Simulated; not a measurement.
# Cs2SnI6, HSE06: a self-consistent calculation at fixed positions

Program: an electronic-structure code (development build), plane waves with its own PAW datasets. The cell is a known structure type with other elements put in, then strained and with its atoms displaced. It was generated, and needn't be a real material.

## Input

Lengths are in Å, energies in eV and positions fractional. Keys for the starting density, mixing and convergence are left out.

```yaml
crystal:
  lattice:
    - [0.103199, 5.93222, 5.895694]
    - [5.78761, 0.134983, 5.86391]
    - [5.614085, 5.72691, 0.308509]
  atoms:
    - { symbol: Cs, position: [0.233739, 0.253914, 0.247301] }
    - { symbol: Cs, position: [0.75217, 0.760255, 0.740346] }
    - { symbol: Sn, position: [0.985045, 0.000936, 0.009866] }
    - { symbol: I, position: [0.775644, 0.218996, 0.239966] }
    - { symbol: I, position: [0.223098, 0.764346, 0.237254] }
    - { symbol: I, position: [0.234813, 0.762094, 0.764491] }
    - { symbol: I, position: [0.764321, 0.247983, 0.763914] }
    - { symbol: I, position: [0.222987, 0.223528, 0.770981] }
    - { symbol: I, position: [0.774117, 0.757716, 0.238901] }
kpoints:
  mp_grid: { grid: [2, 2, 2], shift: [0, 0, 0] }
magnetization:
  spin_polarized: false
scf:
  occupations: { method: fermi_dirac }
hamiltonian:
  pseudopotentials: { kind: paw }
  xc: hse06
basis:
  ecutwfc: 420
```

## Result

The hybrid ran on the mesh above. Its free energy and density were then corrected to a 3×3×3 mesh, by adding the change that a PBE run showed between the two meshes.

- Free energy: -62492.3120 eV per cell, -6943.5902 eV per atom (its zero depends on the PAW datasets)
- Valence electrons: 134
- k-points at the start of the run: 8
- Spin: not polarised

Electrons near each atom are the smooth valence density's integral over a sphere (radii in Å: Cs 1.40, Sn 1.40, I 1.40). The spheres may overlap, only waves up to 11 Å⁻¹ are summed, and the values aren't ionic charges.

| Atom | Electrons |
|---|---|
| Cs 1 | 6.69 |
| Cs 2 | 6.69 |
| Sn 3 | 12.52 |
| I 4 | 15.24 |
| I 5 | 15.20 |
| I 6 | 15.17 |
| I 7 | 15.19 |
| I 8 | 15.21 |
| I 9 | 15.21 |

Long-wave Fourier components of the smooth valence density, as its integral over the cell times exp(-iG·r), in electrons:

| h k l | d, Å | Re | Im |
|---|---|---|---|
| 1 1 1 | 6.802 | 23.9 | 0.49 |
| 1 0 0 | 6.638 | 25.4 | 1.15 |
| 0 1 0 | 6.596 | 21.2 | 0.33 |
| 0 0 1 | 6.330 | 19.4 | -0.84 |
| 1 0 1 | 5.754 | 28.4 | -3.69 |
| 1 1 0 | 5.713 | 28.8 | -0.08 |
| 0 1 1 | 5.644 | 28.4 | -2.42 |
| 2 1 1 | 4.181 | -3.48 | -0.50 |
| 1 2 1 | 4.117 | -4.28 | -5.01 |
| 1 -1 0 | 4.059 | -4.55 | 0.90 |
| 1 1 2 | 4.000 | -4.91 | 0.71 |
| 0 1 -1 | 3.938 | -5.21 | 0.27 |
| 1 0 -1 | 3.920 | -4.70 | 2.13 |
| 2 2 1 | 3.546 | 8.05 | 0.12 |

This state isn't known to be the ground state.
